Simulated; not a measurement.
# ErSnPd2, PBE: a self-consistent calculation at fixed positions

Program: an electronic-structure code (development build), plane waves with its own PAW datasets. The cell is strained, with displaced atoms. It was generated, and needn't be a real material.

## Input

Lengths are in Å, energies in eV and positions fractional. Keys for the starting density, mixing and convergence are left out.

```yaml
crystal:
  lattice:
    - [0.00669, 3.197519, 3.500553]
    - [3.277461, 0.072998, 3.434245]
    - [3.465442, 3.319192, -0.114983]
  atoms:
    - { symbol: Er, position: [0.983753, 0.010172, 0.014553], spin: 3, spin_axis: [0.72197, 0.69151, -0.02396] }
    - { symbol: Sn, position: [0.478724, 0.506801, 0.50962] }
    - { symbol: Pd, position: [0.258798, 0.250755, 0.223032], spin: -1, spin_axis: [0.72197, 0.69151, -0.02396] }
    - { symbol: Pd, position: [0.75018, 0.770081, 0.745422], spin: 1, spin_axis: [0.72197, 0.69151, -0.02396] }
kpoints:
  mp_grid: { grid: [5, 5, 5], shift: [0.0, 0.5, 0.5] }
magnetization:
  noncollinear: true
  spin_orbit: false
scf:
  occupations: { method: fermi_dirac }
hamiltonian:
  pseudopotentials: { kind: paw }
  xc: pbe
basis:
  ecutwfc: 420
```

## Result

- Free energy: -32060.2165 eV per cell, -8015.0541 eV per atom (its zero depends on the PAW datasets)
- Energy extrapolated to zero smearing: -32060.1315 eV per cell
- Valence electrons: 72
- k-points at the start of the run: 63
- Spin: spinor wavefunctions
- Total spin moment of the cell: about (1.9, 1.8, -0.1) μB

Electrons near each atom are the smooth valence density's integral over a sphere (radii in Å: Er 1.40, Sn 1.40, Pd 1.40). The spheres may overlap, only waves up to 11 Å⁻¹ are summed, and the values aren't ionic charges. The spin moments are the program's own, under a smooth weight round each atom that overlaps its neighbours', so an atom can show some of a neighbour's spin and they needn't add up to the total.

| Atom | Electrons | Spin moment (x, y, z), μB |
|---|---|---|
| Er 1 | 20.05 | 1.84, 1.76, -0.06 |
| Sn 2 | 12.31 | 0.00, 0.00, 0.00 |
| Pd 3 | 17.34 | 0.01, 0.01, 0.00 |
| Pd 4 | 17.33 | 0.01, 0.01, 0.00 |

Long-wave Fourier components of the smooth valence density, as the integral over the cell of the density times exp(-iG·r), in electrons:

| h k l | d, Å | Re | Im |
|---|---|---|---|
| 0 0 1 | 4.048 | 8.84 | -0.76 |
| 1 1 1 | 3.878 | 3.95 | -1.21 |
| 1 0 0 | 3.849 | 6.08 | 0.42 |
| 0 1 0 | 3.758 | 8.41 | -0.74 |
| 1 1 0 | 3.521 | -0.88 | 3.91 |
| 0 1 1 | 3.360 | -0.92 | -4.18 |
| 1 0 1 | 3.217 | -0.83 | -0.95 |
| 1 0 -1 | 2.497 | 38.5 | 1.23 |
| 1 1 2 | 2.395 | 36.9 | -0.01 |
| 0 1 -1 | 2.390 | 37.1 | -2.63 |
| 1 2 1 | 2.370 | 36.6 | -2.59 |
| 2 1 1 | 2.361 | 36.7 | 1.20 |
| 1 -1 0 | 2.259 | 34.8 | 3.61 |
| 1 1 -1 | 2.147 | 4.70 | 0.67 |

This state isn't known to be the ground state. An open f shell has many self-consistent states, and a run often ends in a higher one.
